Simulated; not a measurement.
# I6Tl2In2, r2SCAN: a self-consistent calculation at fixed positions

Program: an electronic-structure code (development build), plane waves with its own PAW datasets. The cell is a known structure type with other elements put in, then strained and with its atoms displaced. It was generated, and needn't be a real material.

## Input

Lengths are in Å, energies in eV and positions fractional. Keys for the starting density, mixing and convergence are left out.

```yaml
crystal:
  lattice:
    - [4.667687, 0.045554, -0.012269]
    - [2.260538, -7.299873, 0.03885]
    - [0.031453, 0.071667, -11.784509]
  atoms:
    - { symbol: I, position: [0.941216, 0.151486, 0.753815] }
    - { symbol: I, position: [0.081917, 0.836872, 0.24174] }
    - { symbol: Tl, position: [0.257706, 0.503446, 0.748877] }
    - { symbol: Tl, position: [0.724795, 0.499272, 0.252853] }
    - { symbol: I, position: [0.636854, 0.714889, 0.945293] }
    - { symbol: I, position: [0.354754, 0.293216, 0.445455] }
    - { symbol: I, position: [0.358313, 0.290556, 0.049479] }
    - { symbol: I, position: [0.637492, 0.714294, 0.550751] }
    - { symbol: In, position: [0.981161, 0.015702, 0.994335] }
    - { symbol: In, position: [0.994972, 0.004713, 0.499656] }
kpoints:
  mp_grid: { grid: [4, 3, 2], shift: [0.0, 0.5, 0.5] }
magnetization:
  spin_polarized: false
scf:
  occupations: { method: fermi_dirac, width: 0.0247 }
  lower_state_search: "off"
hamiltonian:
  pseudopotentials: { kind: paw }
  xc: r2scan
basis:
  ecutwfc: 500
```

## Result

- Free energy: -79314.9428 eV per cell, -7931.4943 eV per atom (its zero depends on the PAW datasets)
- Energy extrapolated to zero smearing: -79314.9404 eV per cell
- Valence electrons: 154
- k-points at the start of the run: 12
- Spin: not polarised

Electrons near each atom are the smooth valence density's integral over a sphere (radii in Å: I 1.40, Tl 1.40, In 1.40). The spheres may overlap, only waves up to 11 Å⁻¹ are summed, and the values aren't ionic charges.

| Atom | Electrons |
|---|---|
| I 1 | 15.07 |
| I 2 | 15.06 |
| Tl 3 | 11.13 |
| Tl 4 | 11.14 |
| I 5 | 15.07 |
| I 6 | 15.08 |
| I 7 | 15.07 |
| I 8 | 15.07 |
| In 9 | 11.18 |
| In 10 | 11.19 |

Long-wave Fourier components of the smooth valence density, as its integral over the cell times exp(-iG·r), in electrons:

| h k l | d, Å | Re | Im |
|---|---|---|---|
| 0 0 1 | 11.784 | 0.94 | 0.56 |
| 0 1 0 | 7.321 | 2.34 | -0.32 |
| 0 1 -1 | 6.253 | -4.77 | -2.32 |
| 0 1 1 | 6.185 | 6.91 | 0.95 |
| 0 0 2 | 5.892 | 17.4 | 1.56 |
| 0 1 -2 | 4.618 | 12.1 | -1.64 |
| 0 1 2 | 4.563 | 15.8 | -2.05 |
| 1 0 0 | 4.472 | 7.52 | -1.03 |
| 1 1 0 | 4.421 | 12.4 | -0.49 |
| 1 0 1 | 4.193 | -5.07 | 2.22 |
| 1 0 -1 | 4.169 | 6.16 | -1.30 |
| 1 1 1 | 4.141 | 9.23 | -0.42 |
| 1 1 -1 | 4.138 | -7.59 | 1.68 |
| 0 0 3 | 3.928 | -2.04 | 1.00 |

This state isn't known to be the ground state.
